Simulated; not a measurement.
# O5NNd2Mn3, a composed functional +U: a self-consistent calculation at fixed positions

Program: an electronic-structure code (development build), plane waves with its own PAW datasets. The cell is a stack of two films. It was generated, and needn't be a real material.

## Input

Lengths are in Å, energies in eV and positions fractional. Keys for the starting density, mixing and convergence are left out.

```yaml
crystal:
  lattice:
    - [3.650119, -0.039805, 0.070659]
    - [1.859531, -3.037003, 0.039545]
    - [0.30132, -0.020758, 14.512134]
  atoms:
    - { symbol: O, position: [0.631288, 0.095413, 0.063105] }
    - { symbol: O, position: [0.965151, 0.438839, 0.464904] }
    - { symbol: "N", position: [0.30345, 0.764155, 0.26259] }
    - { symbol: Nd, position: [0.626037, 0.106296, 0.416285], spin: 3.0 }
    - { symbol: Nd, position: [0.96004, 0.443299, 0.109831], spin: -3.0 }
    - { symbol: Mn, position: [0.78262, 0.009959, 0.661859], spin: 4.5 }
    - { symbol: Mn, position: [0.136546, 0.314314, 0.809474], spin: -4.5 }
    - { symbol: Mn, position: [0.476072, 0.653987, 0.955315], spin: 4.5 }
    - { symbol: O, position: [0.119798, 0.339269, 0.5909] }
    - { symbol: O, position: [0.452606, 0.67198, 0.740138] }
    - { symbol: O, position: [0.800571, 0.984959, 0.883468] }
kpoints:
  mp_grid: { grid: [6, 6, 2], shift: [0.5, 0.0, 0.5] }
magnetization:
  spin_polarized: true
scf:
  occupations: { method: fermi_dirac }
hamiltonian:
  pseudopotentials: { kind: paw }
  xc: { exchange: rpw86, correlation: pbe }
  hubbard:
    projectors: all-electron-ortho-atomic
    sites:
      - { species: Mn, l: d, u_eff: 6.51 }
      - { species: Nd, l: f, u_eff: 3.86 }
basis:
  ecutwfc: 420
```

## Result

- Free energy: -29798.9015 eV per cell, -2708.9910 eV per atom (its zero depends on the PAW datasets)
- Energy extrapolated to zero smearing: -29798.8379 eV per cell
- Valence electrons: 108
- k-points at the start of the run: 36
- Spin: collinear
- Total spin moment of the cell: about 4.7 μB

Electrons near each atom are the smooth valence density's integral over a sphere (radii in Å: O 0.95, N 1.02, Nd 1.40, Mn 1.40). The spheres may overlap, only waves up to 11 Å⁻¹ are summed, and the values aren't ionic charges. The spin moments are the program's own, from other spheres that don't overlap.

| Atom | Electrons | Spin moment, μB |
|---|---|---|
| O 1 | 5.83 | 0.03 |
| O 2 | 5.77 | -0.18 |
| N 3 | 4.38 | 0.96 |
| Nd 4 | 11.68 | 2.79 |
| Nd 5 | 11.85 | -2.85 |
| Mn 6 | 13.81 | 4.33 |
| Mn 7 | 13.94 | -4.25 |
| Mn 8 | 13.95 | 4.22 |
| O 9 | 5.50 | -0.41 |
| O 10 | 5.64 | -0.04 |
| O 11 | 5.63 | 0.00 |

Long-wave Fourier components of the smooth valence density, as its integral over the cell times exp(-iG·r), in electrons:

| h k l | d, Å | Re | Im |
|---|---|---|---|
| 0 0 1 | 14.504 | 8.80 | 19.5 |
| 0 0 2 | 7.252 | 5.25 | 1.85 |
| 0 0 3 | 4.835 | 2.30 | -13.2 |
| 0 0 4 | 3.626 | -9.09 | 8.00 |
| 1 1 0 | 3.152 | -7.91 | 2.72 |
| 1 1 1 | 3.104 | 3.26 | -12.8 |
| 1 0 0 | 3.091 | 0.98 | 8.30 |
| 1 1 -1 | 3.058 | 7.14 | -9.60 |
| 1 0 1 | 3.043 | -7.05 | -1.00 |
| 0 1 0 | 3.017 | -0.81 | -8.20 |
| 1 0 -1 | 3.003 | -8.88 | -7.31 |
| 0 1 1 | 2.955 | -5.22 | 12.3 |
| 0 1 -1 | 2.952 | -11.7 | 5.50 |
| 1 1 2 | 2.930 | 3.21 | 2.43 |

This state isn't known to be the ground state. An open f shell has many self-consistent states, and a run often ends in a higher one.
